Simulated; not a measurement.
# Pb4Sb4O8Cl4, r2SCAN: a self-consistent calculation at fixed positions

Program: an electronic-structure code (development build), plane waves with its own PAW datasets. The cell is strained, with displaced atoms. It was generated, and needn't be a real material.

## Input

Lengths are in Å, energies in eV and positions fractional. Keys for the starting density, mixing and convergence are left out.

```yaml
crystal:
  lattice:
    - [5.650007, 0.002396, 0.002598]
    - [2.822385, -6.114211, 0.000141]
    - [-0.005053, -0.002061, -10.729866]
  atoms:
    - { symbol: Pb, position: [0.375693, 0.225698, 0.381059] }
    - { symbol: Pb, position: [0.375527, 0.237693, 0.872748] }
    - { symbol: Pb, position: [0.607686, 0.773406, 0.12608] }
    - { symbol: Pb, position: [0.618345, 0.758882, 0.630083] }
    - { symbol: Sb, position: [0.076843, 0.847931, 0.373031] }
    - { symbol: Sb, position: [0.100602, 0.835303, 0.874879] }
    - { symbol: Sb, position: [0.925793, 0.162918, 0.125808] }
    - { symbol: Sb, position: [0.909131, 0.161691, 0.617127] }
    - { symbol: O, position: [0.224059, 0.002595, 0.998566] }
    - { symbol: O, position: [0.218518, 0.999227, 0.497307] }
    - { symbol: O, position: [0.782839, 0.997876, 0.254012] }
    - { symbol: O, position: [0.790517, 0.985937, 0.753569] }
    - { symbol: O, position: [0.786117, 0.009911, 0.006185] }
    - { symbol: O, position: [0.793922, 0.992513, 0.501408] }
    - { symbol: O, position: [0.225836, 0.002987, 0.254522] }
    - { symbol: O, position: [0.224205, 0.005175, 0.749717] }
    - { symbol: Cl, position: [0.751697, 0.500318, 0.373772] }
    - { symbol: Cl, position: [0.742544, 0.51453, 0.877482] }
    - { symbol: Cl, position: [0.244409, 0.496142, 0.133564] }
    - { symbol: Cl, position: [0.252212, 0.496052, 0.625811] }
kpoints:
  mp_grid: { grid: [4, 3, 2], shift: [0.5, 0.5, 0.5] }
magnetization:
  spin_polarized: false
scf:
  occupations: { method: fermi_dirac, width: 0.0201 }
  lower_state_search: "off"
hamiltonian:
  pseudopotentials: { kind: paw }
  xc: r2scan
basis:
  ecutwfc: 500
```

## Result

- Free energy: -82570.2513 eV per cell, -4128.5126 eV per atom (its zero depends on the PAW datasets)
- Energy extrapolated to zero smearing: -82570.2513 eV per cell
- Valence electrons: 192
- k-points at the start of the run: 12
- Spin: not polarised

Electrons near each atom are the smooth valence density's integral over a sphere (radii in Å: Pb 1.40, Sb 1.40, O 0.95, Cl 1.28). The spheres may overlap, only waves up to 11 Å⁻¹ are summed, and the values aren't ionic charges.

| Atom | Electrons |
|---|---|
| Pb 1 | 11.81 |
| Pb 2 | 11.77 |
| Pb 3 | 11.78 |
| Pb 4 | 11.77 |
| Sb 5 | 13.48 |
| Sb 6 | 13.22 |
| Sb 7 | 13.27 |
| Sb 8 | 13.25 |
| O 9 | 5.77 |
| O 10 | 5.78 |
| O 11 | 5.76 |
| O 12 | 5.72 |
| O 13 | 5.74 |
| O 14 | 5.82 |
| O 15 | 5.78 |
| O 16 | 5.73 |
| Cl 17 | 6.21 |
| Cl 18 | 6.21 |
| Cl 19 | 6.21 |
| Cl 20 | 6.21 |

Long-wave Fourier components of the smooth valence density, as its integral over the cell times exp(-iG·r), in electrons:

| h k l | d, Å | Re | Im |
|---|---|---|---|
| 0 0 1 | 10.730 | -0.97 | -0.54 |
| 0 1 0 | 6.115 | 52.9 | 0.10 |
| 0 0 2 | 5.365 | -0.16 | 0.70 |
| 0 1 1 | 5.314 | -1.99 | -1.03 |
| 0 1 -1 | 5.312 | 0.44 | 2.81 |
| 1 0 0 | 5.131 | 18.1 | -2.23 |
| 1 1 0 | 5.128 | 17.5 | -2.92 |
| 1 0 -1 | 4.631 | -1.53 | 0.23 |
| 1 1 -1 | 4.628 | 0.21 | -1.20 |
| 1 0 1 | 4.627 | -0.84 | -3.26 |
| 1 1 1 | 4.625 | -1.09 | -1.06 |
| 0 1 2 | 4.034 | 1.53 | -1.31 |
| 0 1 -2 | 4.032 | 0.20 | -3.78 |
| 1 0 -2 | 3.710 | -26.6 | 0.15 |

This state isn't known to be the ground state.
